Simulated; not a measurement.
# YbSi2, PBE: a self-consistent calculation at fixed positions

Program: an electronic-structure code (development build), plane waves with its own PAW datasets. The cell is a slab in vacuum. It was generated, and needn't be a real material.

## Input

Lengths are in Å, energies in eV and positions fractional. Keys for the starting density, mixing and convergence are left out.

```yaml
crystal:
  lattice:
    - [4.183364, 0.0, 0.0]
    - [0.102905, 3.842495, 0.0]
    - [0.0, 0.0, 19.27449148]
  atoms:
    - { symbol: Yb, position: [0.002255, 0.413361, 0.55900263] }
    - { symbol: Si, position: [0.497816, 0.403511, 0.44099737] }
    - { symbol: Si, position: [0.486386, 0.935456, 0.50183477] }
kpoints:
  mp_grid: { grid: [4, 5, 1], shift: [0.0, 0.5, 0.0] }
magnetization:
  spin_polarized: false
scf:
  occupations: { method: fermi_dirac }
  lower_state_search: "off"
hamiltonian:
  pseudopotentials: { kind: paw }
  xc: pbe
efield:
  axis: 3
  dipole_correction: true
basis:
  ecutwfc: 420
```

## Result

- Free energy: -15065.2443 eV per cell, -5021.7481 eV per atom (its zero depends on the PAW datasets)
- Energy extrapolated to zero smearing: -15065.1689 eV per cell
- Valence electrons: 32
- k-points at the start of the run: 11
- Spin: not polarised

Electrons near each atom are the smooth valence density's integral over a sphere (radii in Å: Yb 1.40, Si 1.40). The spheres may overlap, only waves up to 11 Å⁻¹ are summed, and the values aren't ionic charges.

| Atom | Electrons |
|---|---|
| Yb 1 | 22.00 |
| Si 2 | 3.32 |
| Si 3 | 3.51 |

Long-wave Fourier components of the smooth valence density, as its integral over the cell times exp(-iG·r), in electrons:

| h k l | d, Å | Re | Im |
|---|---|---|---|
| 0 0 1 | 19.274 | -29.6 | 7.16 |
| 0 0 2 | 9.637 | 23.1 | -13.1 |
| 0 0 3 | 6.425 | -14.1 | 16.8 |
| 0 0 4 | 4.819 | 4.62 | -17.9 |
| 1 0 0 | 4.182 | 15.0 | -0.49 |
| 1 0 1 | 4.087 | -13.7 | 7.95 |
| 1 0 -1 | 4.087 | -13.9 | -7.03 |
| 0 0 5 | 3.855 | 3.72 | 16.4 |
| 0 1 0 | 3.842 | -15.5 | -9.86 |
| 1 0 2 | 3.836 | 10.3 | -14.0 |
| 1 0 -2 | 3.836 | 10.7 | 13.2 |
| 0 1 1 | 3.768 | 17.3 | 4.02 |
| 0 1 -1 | 3.768 | 11.2 | 14.1 |
| 0 1 2 | 3.569 | -16.4 | 2.41 |

This state isn't known to be the ground state.
